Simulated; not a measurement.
# Pd9Sn3, r2SCAN: a self-consistent calculation at fixed positions

Program: an electronic-structure code (development build), plane waves with its own PAW datasets. The cell is a slab in vacuum. It was generated, and needn't be a real material.

## Input

Lengths are in Å, energies in eV and positions fractional. Keys for the starting density, mixing and convergence are left out.

```yaml
crystal:
  lattice:
    - [4.057312, 0.0, 0.0]
    - [-0.064095, 4.033136, 0.0]
    - [0.0, 0.0, 20.999542]
  atoms:
    - { symbol: Pd, position: [0.985651, 0.542177, 0.141765] }
    - { symbol: Pd, position: [0.840589, 0.381124, 0.343968] }
    - { symbol: Pd, position: [0.991387, 0.389421, 0.541894] }
    - { symbol: Pd, position: [0.486959, 0.884376, 0.143785] }
    - { symbol: Pd, position: [0.42992, 0.942237, 0.304701] }
    - { symbol: Pd, position: [0.475414, 0.821107, 0.534839] }
    - { symbol: Pd, position: [0.498331, 0.412038, 0.030608] }
    - { symbol: Pd, position: [0.500103, 0.389304, 0.248111] }
    - { symbol: Pd, position: [0.432473, 0.59531, 0.422942] }
    - { symbol: Sn, position: [0.002259, 0.034896, 0.047055] }
    - { symbol: Sn, position: [0.937012, 0.920115, 0.237531] }
    - { symbol: Sn, position: [0.932321, 0.974215, 0.441129] }
kpoints:
  mp_grid: { grid: [5, 5, 1], shift: [0.0, 0.0, 0.0] }
magnetization:
  spin_polarized: false
scf:
  occupations: { method: fermi_dirac }
  lower_state_search: "off"
hamiltonian:
  pseudopotentials: { kind: paw }
  xc: r2scan
basis:
  ecutwfc: 500
```

## Result

- Free energy: -80984.7466 eV per cell, -6748.7289 eV per atom (its zero depends on the PAW datasets)
- Energy extrapolated to zero smearing: -80984.6464 eV per cell
- Valence electrons: 204
- k-points at the start of the run: 13
- Spin: not polarised

Electrons near each atom are the smooth valence density's integral over a sphere (radii in Å: Pd 1.40, Sn 1.40). The spheres may overlap, only waves up to 11 Å⁻¹ are summed, and the values aren't ionic charges.

| Atom | Electrons |
|---|---|
| Pd 1 | 17.51 |
| Pd 2 | 17.51 |
| Pd 3 | 17.14 |
| Pd 4 | 17.45 |
| Pd 5 | 17.91 |
| Pd 6 | 17.23 |
| Pd 7 | 17.22 |
| Pd 8 | 17.85 |
| Pd 9 | 17.47 |
| Sn 10 | 12.26 |
| Sn 11 | 12.58 |
| Sn 12 | 12.31 |

Long-wave Fourier components of the smooth valence density, as its integral over the cell times exp(-iG·r), in electrons:

| h k l | d, Å | Re | Im |
|---|---|---|---|
| 0 0 1 | 21.000 | -25.0 | -103 |
| 0 0 2 | 10.500 | 19.3 | -16.0 |
| 0 0 3 | 7.000 | -13.4 | -4.97 |
| 0 0 4 | 5.250 | 18.9 | -29.3 |
| 0 0 5 | 4.200 | -6.15 | 5.54 |
| 1 0 0 | 4.057 | -17.5 | 6.53 |
| 0 1 0 | 4.033 | -10.7 | 7.86 |
| 1 0 1 | 3.983 | 6.45 | 11.8 |
| 1 0 -1 | 3.983 | -7.74 | -15.4 |
| 0 1 1 | 3.961 | 7.56 | -9.17 |
| 0 1 -1 | 3.961 | -1.54 | -9.77 |
| 1 0 2 | 3.784 | 1.37 | -13.1 |
| 1 0 -2 | 3.784 | 11.2 | 2.46 |
| 0 1 2 | 3.765 | -1.66 | 1.47 |

This state isn't known to be the ground state.
